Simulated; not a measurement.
# Ge4Li2Ni2, PBE with spin-orbit coupling: a self-consistent calculation at fixed positions

Program: an electronic-structure code (development build), plane waves with its own PAW datasets. The cell is a known structure type with other elements put in, at an estimated volume. It was generated, and needn't be a real material.

## Input

Lengths are in Å, energies in eV and positions fractional. Keys for the starting density, mixing and convergence are left out.

```yaml
crystal:
  lattice:
    - [3.868263, 0.0, 0.0]
    - [1.934131, -7.644272, 0.0]
    - [0.0, 0.0, -3.832949]
  atoms:
    - { symbol: Ge, position: [0.4572, 0.0856, 0.75] }
    - { symbol: Ge, position: [0.5428, 0.9144, 0.25] }
    - { symbol: Li, position: [0.1087, 0.7826, 0.75] }
    - { symbol: Li, position: [0.8913, 0.2174, 0.25] }
    - { symbol: Ge, position: [0.7483, 0.5034, 0.75] }
    - { symbol: Ge, position: [0.2517, 0.4966, 0.25] }
    - { symbol: Ni, position: [0.3179, 0.3642, 0.75] }
    - { symbol: Ni, position: [0.6821, 0.6358, 0.25] }
kpoints:
  mp_grid: { grid: [5, 3, 5], shift: [0.5, 0.0, 0.5] }
magnetization:
  noncollinear: true
  spin_orbit: true
scf:
  occupations: { method: fermi_dirac, width: 0.1171 }
hamiltonian:
  pseudopotentials: { kind: paw_fr }
  xc: pbe
basis:
  ecutwfc: 420
```

## Result

- Free energy: -29269.2331 eV per cell, -3658.6541 eV per atom (its zero depends on the PAW datasets)
- Energy extrapolated to zero smearing: -29269.1732 eV per cell
- Valence electrons: 98
- k-points at the start of the run: 24
- Spin: spinor wavefunctions, with every site's spin moment under 0.01 μB

Electrons near each atom are the smooth valence density's integral over a sphere (radii in Å: Ge 1.40, Li 1.40, Ni 1.38). The spheres may overlap, only waves up to 11 Å⁻¹ are summed, and the values aren't ionic charges.

| Atom | Electrons |
|---|---|
| Ge 1 | 13.38 |
| Ge 2 | 13.38 |
| Li 3 | 2.67 |
| Li 4 | 2.67 |
| Ge 5 | 13.83 |
| Ge 6 | 13.83 |
| Ni 7 | 18.67 |
| Ni 8 | 18.67 |

Long-wave Fourier components of the smooth valence density, as its integral over the cell times exp(-iG·r), in electrons:

| h k l | d, Å | Re | Im |
|---|---|---|---|
| 0 1 0 | 7.644 | -25.1 | 0.00 |
| 0 2 0 | 3.822 | 24.1 | 0.00 |
| 1 0 0 | 3.750 | -30.3 | 0.00 |
| 1 1 0 | 3.750 | -30.3 | 0.00 |
| 0 1 1 | 3.426 | 28.2 | 0.00 |
| 0 1 -1 | 3.426 | -28.2 | 0.00 |
| 1 2 0 | 3.081 | 11.8 | 0.00 |
| 1 -1 0 | 3.081 | 11.8 | 0.00 |
| 0 2 1 | 2.707 | -10.2 | 0.00 |
| 0 2 -1 | 2.707 | 10.2 | 0.00 |
| 1 0 1 | 2.680 | 12.3 | 0.00 |
| 1 0 -1 | 2.680 | -12.3 | 0.00 |
| 1 1 1 | 2.680 | -12.3 | 0.00 |
| 1 1 -1 | 2.680 | 12.3 | 0.00 |

This state isn't known to be the ground state.
